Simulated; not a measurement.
# Te4Na4Co2, RPBE: a self-consistent calculation at fixed positions

Program: an electronic-structure code (development build), plane waves with its own PAW datasets. The cell is a known structure type with other elements put in, at an estimated volume. It was generated, and needn't be a real material.

## Input

Lengths are in Å, energies in eV and positions fractional. Keys for the starting density, mixing and convergence are left out.

```yaml
crystal:
  lattice:
    - [0.0, 0.0, 6.248527]
    - [6.798558, 0.0, 0.0]
    - [3.399279, 6.411718, -3.124264]
  atoms:
    - { symbol: Te, position: [0.8911, 0.31, 0.7822] }
    - { symbol: Te, position: [0.1089, 0.69, 0.2178] }
    - { symbol: Te, position: [0.6089, 0.0922, 0.2178] }
    - { symbol: Te, position: [0.3911, 0.9078, 0.7822] }
    - { symbol: Na, position: [0.1445, 0.1835, 0.289] }
    - { symbol: Na, position: [0.8555, 0.8165, 0.711] }
    - { symbol: Na, position: [0.3555, 0.4725, 0.711] }
    - { symbol: Na, position: [0.6445, 0.5275, 0.289] }
    - { symbol: Co, position: [0.25, 0.0, 0.0] }
    - { symbol: Co, position: [0.75, 0.0, 0.0] }
kpoints:
  mp_grid: { grid: [3, 3, 3], shift: [0.0, 0.0, 0.5] }
magnetization:
  spin_polarized: false
scf:
  occupations: { method: fermi_dirac }
  lower_state_search: "off"
hamiltonian:
  pseudopotentials: { kind: paw }
  xc: rpbe
basis:
  ecutwfc: 420
```

## Result

- Free energy: -44178.3182 eV per cell, -4417.8318 eV per atom (its zero depends on the PAW datasets)
- Energy extrapolated to zero smearing: -44178.1609 eV per cell
- Valence electrons: 134
- k-points at the start of the run: 8
- Spin: not polarised

Electrons near each atom are the smooth valence density's integral over a sphere (radii in Å: Te 1.40, Na 1.40, Co 1.39). The spheres may overlap, only waves up to 11 Å⁻¹ are summed, and the values aren't ionic charges.

| Atom | Electrons |
|---|---|
| Te 1 | 14.23 |
| Te 2 | 14.23 |
| Te 3 | 14.23 |
| Te 4 | 14.23 |
| Na 5 | 8.20 |
| Na 6 | 8.20 |
| Na 7 | 8.20 |
| Na 8 | 8.20 |
| Co 9 | 16.72 |
| Co 10 | 16.72 |

Long-wave Fourier components of the smooth valence density, as its integral over the cell times exp(-iG·r), in electrons:

| h k l | d, Å | Re | Im |
|---|---|---|---|
| 0 0 1 | 6.412 | 35.0 | 0.00 |
| 0 1 0 | 6.007 | 34.8 | 0.00 |
| 0 1 1 | 6.007 | 34.8 | 0.00 |
| 1 1 1 | 3.738 | 17.0 | 0.00 |
| 1 -1 0 | 3.738 | -17.0 | 0.00 |
| 1 1 -1 | 3.738 | -17.0 | 0.00 |
| 1 -1 -2 | 3.738 | 17.0 | 0.00 |
| 0 1 2 | 3.619 | 33.2 | 0.00 |
| 0 1 -1 | 3.619 | 33.2 | 0.00 |
| 0 2 1 | 3.399 | -22.9 | 0.00 |
| 0 0 2 | 3.206 | -34.5 | 0.00 |
| 2 0 -1 | 3.124 | 40.2 | 0.00 |
| 0 2 0 | 3.003 | 22.5 | 0.00 |
| 0 2 2 | 3.003 | 22.5 | 0.00 |

This state isn't known to be the ground state.
